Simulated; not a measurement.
# SiTi2O4, r2SCAN: a self-consistent calculation at fixed positions

Program: an electronic-structure code (development build), plane waves with its own PAW datasets. The cell is a known structure type with other elements put in, at an estimated volume. It was generated, and needn't be a real material.

## Input

Lengths are in Å, energies in eV and positions fractional. Keys for the starting density, mixing and convergence are left out.

```yaml
crystal:
  lattice:
    - [0.0, 3.44276452, 0.0]
    - [3.44276452, 0.0, 0.0]
    - [1.72138176, 1.72138176, -5.12491269]
  atoms:
    - { symbol: Si, position: [0.0, 0.0, 0.0] }
    - { symbol: Ti, position: [0.374, 0.374, 0.252] }
    - { symbol: Ti, position: [0.626, 0.626, 0.748] }
    - { symbol: O, position: [0.5, 0.0, 0.0] }
    - { symbol: O, position: [0.0, 0.5, 0.0] }
    - { symbol: O, position: [0.1647, 0.1647, 0.6706] }
    - { symbol: O, position: [0.8353, 0.8353, 0.3294] }
kpoints:
  mp_grid: { grid: [6, 6, 4], shift: [0.0, 0.0, 0.0] }
magnetization:
  spin_polarized: false
scf:
  occupations: { method: tetrahedron }
  lower_state_search: "off"
hamiltonian:
  pseudopotentials: { kind: paw }
  xc: r2scan
basis:
  ecutwfc: 500
```

## Result

- Free energy: -7924.5397 eV per cell, -1132.0771 eV per atom (its zero depends on the PAW datasets)
- Valence electrons: 52
- k-points at the start of the run: 47
- Spin: not polarised

Electrons near each atom are the smooth valence density's integral over a sphere (radii in Å: Si 1.40, Ti 1.40, O 0.95). The spheres may overlap, only waves up to 11 Å⁻¹ are summed, and the values aren't ionic charges.

| Atom | Electrons |
|---|---|
| Si 1 | 8.06 |
| Ti 2 | 11.32 |
| Ti 3 | 11.32 |
| O 4 | 6.12 |
| O 5 | 6.12 |
| O 6 | 5.88 |
| O 7 | 5.88 |

Long-wave Fourier components of the smooth valence density, as its integral over the cell times exp(-iG·r), in electrons:

| h k l | d, Å | Re | Im |
|---|---|---|---|
| 0 0 1 | 5.125 | 7.81 | 0.00 |
| 0 1 0 | 3.264 | -5.03 | 0.00 |
| 1 0 0 | 3.264 | -5.03 | 0.00 |
| 0 1 1 | 3.264 | -5.04 | 0.00 |
| 1 0 1 | 3.264 | -5.04 | 0.00 |
| 0 0 2 | 2.562 | -8.67 | 0.00 |
| 1 1 1 | 2.434 | 12.9 | 0.00 |
| 1 -1 0 | 2.434 | 12.9 | 0.00 |
| 0 1 2 | 2.425 | 1.38 | 0.00 |
| 0 1 -1 | 2.425 | 1.38 | 0.00 |
| 1 0 -1 | 2.425 | 1.38 | 0.00 |
| 1 0 2 | 2.425 | 1.38 | 0.00 |
| 1 1 0 | 2.199 | -10.1 | 0.00 |
| 1 1 2 | 2.199 | -10.1 | 0.00 |

This state isn't known to be the ground state.
